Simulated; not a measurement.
# Cd2InEr, PBE +U: a self-consistent calculation at fixed positions

Program: an electronic-structure code (development build), plane waves with its own PAW datasets. The cell is a known structure type with other elements put in, then strained and with its atoms displaced. It was generated, and needn't be a real material.

## Input

Lengths are in Å, energies in eV and positions fractional. Keys for the starting density, mixing and convergence are left out.

```yaml
crystal:
  lattice:
    - [-0.012323, 3.413876, 3.563018]
    - [3.464438, -0.092862, 3.643557]
    - [3.388986, 3.418962, -0.017409]
  atoms:
    - { symbol: Cd, position: [0.241155, 0.252318, 0.227047] }
    - { symbol: Cd, position: [0.740924, 0.763391, 0.74899] }
    - { symbol: In, position: [0.032719, 0.000758, 0.968827] }
    - { symbol: Er, position: [0.475133, 0.494347, 0.513676] }
kpoints:
  mp_grid: { grid: [5, 4, 5], shift: [0.5, 0.5, 0.5] }
magnetization:
  spin_polarized: false
scf:
  occupations: { method: fermi_dirac }
hamiltonian:
  pseudopotentials: { kind: paw }
  xc: pbe
  hubbard:
    projectors: all-electron-ortho-atomic
    sites: [{ species: Cd, l: d, u_eff: 8.45 }]
basis:
  ecutwfc: 420
```

## Result

- Free energy: -34193.0939 eV per cell, -8548.2735 eV per atom (its zero depends on the PAW datasets)
- Energy extrapolated to zero smearing: -34192.8273 eV per cell
- Valence electrons: 75
- k-points at the start of the run: 50
- Spin: not polarised

Electrons near each atom are the smooth valence density's integral over a sphere (radii in Å: Cd 1.40, In 1.40, Er 1.40). The spheres may overlap, only waves up to 11 Å⁻¹ are summed, and the values aren't ionic charges.

| Atom | Electrons |
|---|---|
| Cd 1 | 18.92 |
| Cd 2 | 18.92 |
| In 3 | 11.54 |
| Er 4 | 20.14 |

Eigenvalues of the Hubbard occupation matrices (for one spin):

- Cd 1 4d: 0.99 0.99 0.99 1.00 1.00
- Cd 2 4d: 0.99 0.99 0.99 1.00 1.00

Long-wave Fourier components of the smooth valence density, as its integral over the cell times exp(-iG·r), in electrons:

| h k l | d, Å | Re | Im |
|---|---|---|---|
| 0 1 0 | 4.137 | -6.60 | -0.72 |
| 0 0 1 | 4.018 | -5.60 | 3.47 |
| 1 0 0 | 4.016 | -7.66 | -4.58 |
| 1 1 1 | 3.993 | -10.8 | -2.20 |
| 1 1 0 | 3.611 | -5.59 | 1.09 |
| 1 0 1 | 3.461 | -4.82 | -2.82 |
| 0 1 1 | 3.432 | -5.11 | 0.03 |
| 0 1 -1 | 2.533 | 42.5 | -2.65 |
| 1 2 1 | 2.509 | 42.2 | 2.45 |
| 1 -1 0 | 2.468 | 41.5 | 2.72 |
| 1 0 -1 | 2.466 | 40.9 | 0.17 |
| 2 1 1 | 2.465 | 40.9 | 5.09 |
| 1 1 2 | 2.407 | 40.2 | 4.81 |
| 1 2 0 | 2.191 | -7.29 | -3.66 |

This state isn't known to be the ground state.
